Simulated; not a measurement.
# Sn2P2O6H2, PBE: a self-consistent calculation at fixed positions

Program: an electronic-structure code (development build), plane waves with its own PAW datasets. The cell is strained, with displaced atoms. It was generated, and needn't be a real material.

## Input

Lengths are in Å, energies in eV and positions fractional. Keys for the starting density, mixing and convergence are left out.

```yaml
crystal:
  lattice:
    - [4.405703, -0.053956, 3.960115]
    - [3.560281, -5.730027, -0.175302]
    - [2.452296, -0.096514, -4.171334]
  atoms:
    - { symbol: Sn, position: [0.767038, 0.255968, 0.84321] }
    - { symbol: Sn, position: [0.026899, 0.721091, 0.619627] }
    - { symbol: P, position: [0.359469, 0.285332, 0.241028] }
    - { symbol: P, position: [0.674764, 0.71177, 0.061143] }
    - { symbol: O, position: [0.596236, 0.160439, 0.161728] }
    - { symbol: O, position: [0.749631, 0.830218, 0.839034] }
    - { symbol: O, position: [0.14498, 0.438647, 0.967764] }
    - { symbol: O, position: [0.587851, 0.562347, 0.920205] }
    - { symbol: O, position: [0.418258, 0.397681, 0.494224] }
    - { symbol: O, position: [0.797826, 0.620205, 0.365462] }
    - { symbol: H, position: [0.28329, 0.122372, 0.380101] }
    - { symbol: H, position: [0.395139, 0.866203, 0.018078] }
kpoints:
  mp_grid: { grid: [4, 3, 4], shift: [0.0, 0.5, 0.5] }
magnetization:
  spin_polarized: false
scf:
  occupations: { method: fermi_dirac }
  lower_state_search: "off"
hamiltonian:
  pseudopotentials: { kind: paw }
  xc: pbe
basis:
  ecutwfc: 420
```

## Result

- Free energy: -16994.1719 eV per cell, -1416.1810 eV per atom (its zero depends on the PAW datasets)
- Energy extrapolated to zero smearing: -16994.1719 eV per cell
- Valence electrons: 76
- k-points at the start of the run: 24
- Spin: not polarised

Electrons near each atom are the smooth valence density's integral over a sphere (radii in Å: Sn 1.40, P 1.39, O 0.95, H 0.66). The spheres may overlap, only waves up to 11 Å⁻¹ are summed, and the values aren't ionic charges.

| Atom | Electrons |
|---|---|
| Sn 1 | 12.36 |
| Sn 2 | 12.56 |
| P 3 | 9.06 |
| P 4 | 10.72 |
| O 5 | 5.94 |
| O 6 | 6.10 |
| O 7 | 6.20 |
| O 8 | 5.91 |
| O 9 | 5.80 |
| O 10 | 6.19 |
| H 11 | 0.79 |
| H 12 | 0.73 |

Long-wave Fourier components of the smooth valence density, as its integral over the cell times exp(-iG·r), in electrons:

| h k l | d, Å | Re | Im |
|---|---|---|---|
| 0 1 0 | 5.650 | -15.8 | 0.61 |
| 1 1 0 | 5.220 | -2.90 | 17.3 |
| 1 0 0 | 5.106 | -1.32 | 17.8 |
| 0 1 1 | 4.444 | -4.89 | -10.8 |
| 0 0 1 | 4.298 | 7.73 | 10.6 |
| 1 0 -1 | 4.093 | -0.30 | -0.24 |
| 1 1 1 | 3.356 | -1.42 | 0.27 |
| 1 -1 -1 | 3.349 | -1.60 | 19.5 |
| 1 1 -1 | 3.281 | 3.12 | -17.9 |
| 1 2 0 | 3.199 | 2.23 | -12.4 |
| 1 -1 0 | 3.121 | 1.45 | -8.54 |
| 0 2 1 | 3.018 | -5.70 | -6.69 |
| 1 2 1 | 2.949 | 15.7 | -14.1 |
| 2 1 0 | 2.902 | 1.48 | 8.85 |

This state isn't known to be the ground state.
